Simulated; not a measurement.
# Sb2F5N, r2SCAN: a self-consistent calculation at fixed positions

Program: an electronic-structure code (development build), plane waves with its own PAW datasets. The cell is a crystal's, with a point defect. It was generated, and needn't be a real material.

## Input

Lengths are in Å, energies in eV and positions fractional. Keys for the starting density, mixing and convergence are left out.

```yaml
crystal:
  lattice:
    - [2.454171, 3.781407, 0.021516]
    - [2.425522, -3.762397, 0.065022]
    - [-0.126922, 0.04234, -7.25377]
  atoms:
    - { symbol: Sb, position: [0.219461, 0.765913, 0.754692] }
    - { symbol: Sb, position: [0.774328, 0.239859, 0.272593] }
    - { symbol: F, position: [0.604937, 0.707415, 0.742075] }
    - { symbol: F, position: [0.703508, 0.609072, 0.256696] }
    - { symbol: "N", position: [0.042399, 0.449425, 0.927603] }
    - { symbol: F, position: [0.009919, 0.431787, 0.554163] }
    - { symbol: F, position: [0.433062, 0.014769, 0.065748] }
    - { symbol: F, position: [0.426373, 0.025842, 0.415729] }
kpoints:
  mp_grid: { grid: [5, 5, 3], shift: [0.0, 0.0, 0.0] }
magnetization:
  spin_polarized: false
scf:
  occupations: { method: fermi_dirac, width: 0.03 }
  lower_state_search: "off"
hamiltonian:
  pseudopotentials: { kind: paw }
  xc: r2scan
total_charge: -1
basis:
  ecutwfc: 500
```

## Result

- Free energy: -17422.9340 eV per cell, -2177.8668 eV per atom (its zero depends on the PAW datasets)
- Energy extrapolated to zero smearing: -17422.9203 eV per cell
- Valence electrons: 71
- k-points at the start of the run: 38
- Spin: not polarised

Electrons near each atom are the smooth valence density's integral over a sphere (radii in Å: Sb 1.40, F 0.96, N 1.02). The spheres may overlap, only waves up to 11 Å⁻¹ are summed, and the values aren't ionic charges.

| Atom | Electrons |
|---|---|
| Sb 1 | 13.81 |
| Sb 2 | 13.78 |
| F 3 | 6.81 |
| F 4 | 6.84 |
| N 5 | 4.77 |
| F 6 | 6.80 |
| F 7 | 6.75 |
| F 8 | 6.85 |

Long-wave Fourier components of the smooth valence density, as its integral over the cell times exp(-iG·r), in electrons:

| h k l | d, Å | Re | Im |
|---|---|---|---|
| 0 0 1 | 7.250 | -3.65 | -1.50 |
| 1 0 0 | 4.111 | -3.76 | 2.82 |
| 0 1 0 | 4.081 | -1.86 | 4.27 |
| 1 -1 0 | 3.772 | -28.7 | -1.91 |
| 0 0 2 | 3.625 | -17.5 | 3.40 |
| 1 0 -1 | 3.612 | -22.2 | -8.38 |
| 0 1 -1 | 3.612 | 23.2 | 8.07 |
| 1 0 1 | 3.541 | 17.2 | 3.20 |
| 0 1 1 | 3.503 | -18.5 | -2.50 |
| 1 -1 1 | 3.362 | -4.32 | 0.44 |
| 1 -1 -1 | 3.330 | 8.29 | -2.01 |
| 0 1 -2 | 2.760 | 2.52 | -12.8 |
| 1 0 -2 | 2.751 | 4.13 | -10.5 |
| 1 0 2 | 2.688 | 2.04 | -11.6 |

This state isn't known to be the ground state.
